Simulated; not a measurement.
# SrMg2Sb2, PBE: a self-consistent calculation at fixed positions

Program: an electronic-structure code (development build), plane waves with its own PAW datasets. The cell is a known structure type with other elements put in, then strained and with its atoms displaced. It was generated, and needn't be a real material.

## Input

Lengths are in Å, energies in eV and positions fractional. Keys for the starting density, mixing and convergence are left out.

```yaml
crystal:
  lattice:
    - [4.792716, 0.016186, 0.034659]
    - [-2.38234, 4.109667, -0.108245]
    - [0.056376, -0.170761, 7.923154]
  atoms:
    - { symbol: Sr, position: [0.020635, 0.017386, 0.011198] }
    - { symbol: Mg, position: [0.333001, 0.645638, 0.635415] }
    - { symbol: Mg, position: [0.679383, 0.322774, 0.370323] }
    - { symbol: Sb, position: [0.342717, 0.641883, 0.278069] }
    - { symbol: Sb, position: [0.705284, 0.359748, 0.742084] }
kpoints:
  mp_grid: { grid: [4, 5, 3], shift: [0.0, 0.5, 0.5] }
magnetization:
  spin_polarized: false
scf:
  occupations: { method: gaussian, width: 0.1248 }
  lower_state_search: "off"
hamiltonian:
  pseudopotentials: { kind: paw }
  xc: pbe
basis:
  ecutwfc: 420
```

## Result

- Free energy: -20364.4467 eV per cell, -4072.8893 eV per atom (its zero depends on the PAW datasets)
- Energy extrapolated to zero smearing: -20364.4467 eV per cell
- Valence electrons: 60
- k-points at the start of the run: 31
- Spin: not polarised

Electrons near each atom are the smooth valence density's integral over a sphere (radii in Å: Sr 1.40, Mg 1.40, Sb 1.40). The spheres may overlap, only waves up to 11 Å⁻¹ are summed, and the values aren't ionic charges.

| Atom | Electrons |
|---|---|
| Sr 1 | 7.98 |
| Mg 2 | 8.90 |
| Mg 3 | 8.88 |
| Sb 4 | 13.28 |
| Sb 5 | 13.25 |

Long-wave Fourier components of the smooth valence density, as its integral over the cell times exp(-iG·r), in electrons:

| h k l | d, Å | Re | Im |
|---|---|---|---|
| 0 0 1 | 7.917 | -7.03 | -0.16 |
| 1 0 0 | 4.154 | -10.5 | 0.90 |
| 1 -1 0 | 4.128 | -11.5 | 2.42 |
| 0 1 0 | 4.115 | -16.3 | -1.43 |
| 0 0 2 | 3.958 | -16.6 | 1.89 |
| 0 1 -1 | 3.718 | 6.11 | 0.68 |
| 1 -1 1 | 3.713 | 20.5 | -3.91 |
| 1 0 -1 | 3.693 | 20.2 | -1.97 |
| 1 0 1 | 3.664 | 2.92 | 1.82 |
| 1 -1 -1 | 3.610 | 3.05 | -0.08 |
| 0 1 1 | 3.587 | 18.4 | -2.50 |
| 0 1 -2 | 2.917 | 7.09 | 0.30 |
| 1 -1 2 | 2.908 | 20.6 | -3.98 |
| 1 0 -2 | 2.879 | 20.7 | -0.04 |

This state isn't known to be the ground state.
